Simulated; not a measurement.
# Pb2Cl2Sb2O4, r2SCAN: a self-consistent calculation at fixed positions

Program: an electronic-structure code (development build), plane waves with its own PAW datasets. The cell is a crystal's, with a point defect. It was generated, and needn't be a real material.

## Input

Lengths are in Å, energies in eV and positions fractional. Keys for the starting density, mixing and convergence are left out.

```yaml
crystal:
  lattice:
    - [5.587794, -0.029088, 0.048289]
    - [2.825682, -6.04074, -0.021979]
    - [-0.046954, -0.041042, -5.238154]
  atoms:
    - { symbol: Pb, position: [0.372021, 0.23022, 0.764072] }
    - { symbol: Cl, position: [0.6163, 0.756588, 0.247692] }
    - { symbol: Sb, position: [0.085692, 0.853406, 0.743758] }
    - { symbol: Sb, position: [0.936901, 0.158763, 0.255559] }
    - { symbol: O, position: [0.194908, 0.017451, 0.97886] }
    - { symbol: O, position: [0.781673, 0.00203, 0.503617] }
    - { symbol: O, position: [0.772967, 0.994415, 0.016615] }
    - { symbol: O, position: [0.201956, 0.004854, 0.503859] }
    - { symbol: Cl, position: [0.751076, 0.510977, 0.731838] }
    - { symbol: Pb, position: [0.274881, 0.47697, 0.242806] }
kpoints:
  mp_grid: { grid: [4, 3, 4], shift: [0.5, 0.5, 0.0] }
magnetization:
  spin_polarized: false
scf:
  occupations: { method: cold, width: 0.0809 }
  lower_state_search: "off"
hamiltonian:
  pseudopotentials: { kind: paw }
  xc: r2scan
total_charge: 2
basis:
  ecutwfc: 500
```

## Result

- Free energy: -41294.9555 eV per cell, -4129.4956 eV per atom (its zero depends on the PAW datasets)
- Energy extrapolated to zero smearing: -41294.9550 eV per cell
- Valence electrons: 94
- k-points at the start of the run: 24
- Spin: not polarised

Electrons near each atom are the smooth valence density's integral over a sphere (radii in Å: Pb 1.40, Cl 1.28, Sb 1.40, O 0.95). The spheres may overlap, only waves up to 11 Å⁻¹ are summed, and the values aren't ionic charges.

| Atom | Electrons |
|---|---|
| Pb 1 | 11.78 |
| Cl 2 | 5.86 |
| Sb 3 | 13.61 |
| Sb 4 | 13.43 |
| O 5 | 5.80 |
| O 6 | 5.68 |
| O 7 | 5.58 |
| O 8 | 5.86 |
| Cl 9 | 6.01 |
| Pb 10 | 11.68 |

Long-wave Fourier components of the smooth valence density, as its integral over the cell times exp(-iG·r), in electrons:

| h k l | d, Å | Re | Im |
|---|---|---|---|
| 0 1 0 | 6.025 | 21.3 | -7.95 |
| 0 0 1 | 5.237 | -0.09 | 0.57 |
| 1 1 0 | 5.090 | 12.6 | 5.53 |
| 1 0 0 | 5.048 | 13.3 | -10.0 |
| 0 1 1 | 3.984 | -5.32 | 5.42 |
| 0 1 -1 | 3.922 | 4.51 | -7.38 |
| 1 0 -1 | 3.676 | -7.92 | 0.60 |
| 1 1 -1 | 3.667 | 1.78 | 4.59 |
| 1 1 1 | 3.633 | -5.61 | -1.81 |
| 1 0 1 | 3.594 | 5.08 | -3.09 |
| 1 2 0 | 3.278 | 13.5 | -0.25 |
| 1 -1 0 | 3.245 | 17.9 | 0.98 |
| 0 2 0 | 3.013 | 11.7 | -0.46 |
| 2 1 0 | 2.793 | 20.9 | -4.98 |

This state isn't known to be the ground state.
